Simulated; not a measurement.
# O, a composed functional: a self-consistent calculation at fixed positions

Program: an electronic-structure code (development build), plane waves with its own PAW datasets. The system is an isolated atom, molecule or cluster in a periodic box.

## Input

Lengths are in Å, energies in eV and positions fractional. Keys for the starting density, mixing and convergence are left out.

```yaml
crystal:
  lattice:
    - [9.270959, 0.0, 0.0]
    - [0.0, 9.270959, 0.0]
    - [0.0, 0.0, 9.270959]
  atoms:
    - { symbol: O, position: [0.5, 0.5, 0.5], spin: 2.0 }
kpoints:
  mp_grid: { grid: [1, 1, 1], shift: [0, 0, 0] }
magnetization:
  spin_polarized: true
scf:
  occupations: { method: gaussian, width: 0.0747 }
hamiltonian:
  pseudopotentials: { kind: paw }
  xc: { exchange: pbesol, correlation: pbesol, exx: { coeff: 0.407 } }
basis:
  ecutwfc: 420
```

## Result

- Free energy: -558.5641 eV per cell, -558.5641 eV per atom (its zero depends on the PAW datasets)
- Valence electrons: 6
- Spin: collinear
- Total spin moment of the cell: about 2.0 μB

Electrons near each atom are the smooth valence density's integral over a sphere (radii in Å: O 0.95). The spheres may overlap, only waves up to 11 Å⁻¹ are summed, and the values aren't ionic charges. The spin moments are the program's own, from other spheres that don't overlap.

| Atom | Electrons | Spin moment, μB |
|---|---|---|
| O 1 | 5.05 | 2.00 |

Long-wave Fourier components of the smooth valence density, as its integral over the cell times exp(-iG·r), in electrons:

| h k l | d, Å | Re | Im |
|---|---|---|---|
| 0 0 1 | 9.271 | -5.76 | 0.00 |
| 0 1 0 | 9.271 | -5.78 | 0.00 |
| 1 0 0 | 9.271 | -5.75 | 0.00 |
| 0 1 1 | 6.556 | 5.54 | 0.00 |
| 0 1 -1 | 6.556 | 5.57 | 0.00 |
| 1 0 1 | 6.556 | 5.48 | 0.00 |
| 1 0 -1 | 6.556 | 5.58 | 0.00 |
| 1 1 0 | 6.556 | 5.53 | 0.00 |
| 1 -1 0 | 6.556 | 5.56 | 0.00 |
| 1 1 1 | 5.353 | -5.26 | 0.00 |
| 1 1 -1 | 5.353 | -5.38 | 0.00 |
| 1 -1 1 | 5.353 | -5.31 | 0.00 |
| 1 -1 -1 | 5.353 | -5.38 | 0.00 |
| 0 0 2 | 4.636 | 5.12 | 0.00 |

This state isn't known to be the ground state.
